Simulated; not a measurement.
# Cu4Li4As4Ni, PBE: a self-consistent calculation at fixed positions

Program: an electronic-structure code (development build), plane waves with its own PAW datasets. The cell is a crystal's, with a point defect. It was generated, and needn't be a real material.

## Input

Lengths are in Å, energies in eV and positions fractional. Keys for the starting density, mixing and convergence are left out.

```yaml
crystal:
  lattice:
    - [7.072945, -0.04307, -0.002079]
    - [-0.025789, 4.245558, 0.012426]
    - [-0.002186, 0.021814, 7.410971]
  atoms:
    - { symbol: Cu, position: [0.001386, 0.249553, 0.29137] }
    - { symbol: Cu, position: [0.49439, 0.763252, 0.793811] }
    - { symbol: Cu, position: [0.505973, 0.239963, 0.19618] }
    - { symbol: Cu, position: [0.000999, 0.753671, 0.706238] }
    - { symbol: Li, position: [0.339091, 0.75871, 0.416879] }
    - { symbol: Li, position: [0.158452, 0.248533, 0.923141] }
    - { symbol: Li, position: [0.838493, 0.741942, 0.073347] }
    - { symbol: Li, position: [0.663789, 0.246069, 0.56745] }
    - { symbol: As, position: [0.282923, 0.255545, 0.594553] }
    - { symbol: As, position: [0.225041, 0.736083, 0.095524] }
    - { symbol: As, position: [0.777004, 0.253462, 0.908328] }
    - { symbol: As, position: [0.726898, 0.75911, 0.407892] }
    - { symbol: Ni, position: [0.962845, 0.28919, 0.65819] }
kpoints:
  mp_grid: { grid: [3, 4, 3], shift: [0.0, 0.0, 0.0] }
magnetization:
  spin_polarized: false
scf:
  occupations: { method: fermi_dirac }
  lower_state_search: "off"
hamiltonian:
  pseudopotentials: { kind: paw }
  xc: pbe
basis:
  ecutwfc: 420
```

## Result

- Free energy: -52582.1269 eV per cell, -4044.7790 eV per atom (its zero depends on the PAW datasets)
- Energy extrapolated to zero smearing: -52581.9952 eV per cell
- Valence electrons: 166
- k-points at the start of the run: 19
- Spin: not polarised

Electrons near each atom are the smooth valence density's integral over a sphere (radii in Å: Cu 1.40, Li 1.40, As 1.40, Ni 1.38). The spheres may overlap, only waves up to 11 Å⁻¹ are summed, and the values aren't ionic charges.

| Atom | Electrons |
|---|---|
| Cu 1 | 18.08 |
| Cu 2 | 18.03 |
| Cu 3 | 18.02 |
| Cu 4 | 18.70 |
| Li 5 | 2.85 |
| Li 6 | 2.97 |
| Li 7 | 2.87 |
| Li 8 | 3.09 |
| As 9 | 13.99 |
| As 10 | 13.87 |
| As 11 | 14.04 |
| As 12 | 13.84 |
| Ni 13 | 18.18 |

Long-wave Fourier components of the smooth valence density, as its integral over the cell times exp(-iG·r), in electrons:

| h k l | d, Å | Re | Im |
|---|---|---|---|
| 0 0 1 | 7.411 | -7.99 | 14.3 |
| 1 0 0 | 7.073 | 16.3 | 3.87 |
| 1 0 -1 | 5.118 | -14.1 | -14.7 |
| 1 0 1 | 5.115 | -18.3 | 10.5 |
| 0 1 0 | 4.245 | -1.92 | -15.1 |
| 0 0 2 | 3.705 | -36.6 | -15.7 |
| 0 1 1 | 3.693 | -18.4 | 3.97 |
| 0 1 -1 | 3.674 | 20.5 | 9.04 |
| 1 -1 0 | 3.660 | -10.3 | 14.2 |
| 1 1 0 | 3.620 | -1.24 | -12.7 |
| 2 0 0 | 3.536 | 29.8 | 7.60 |
| 1 -1 -1 | 3.288 | -17.3 | -2.04 |
| 1 0 -2 | 3.283 | 22.5 | 10.8 |
| 1 0 2 | 3.281 | -36.6 | -10.8 |

This state isn't known to be the ground state.
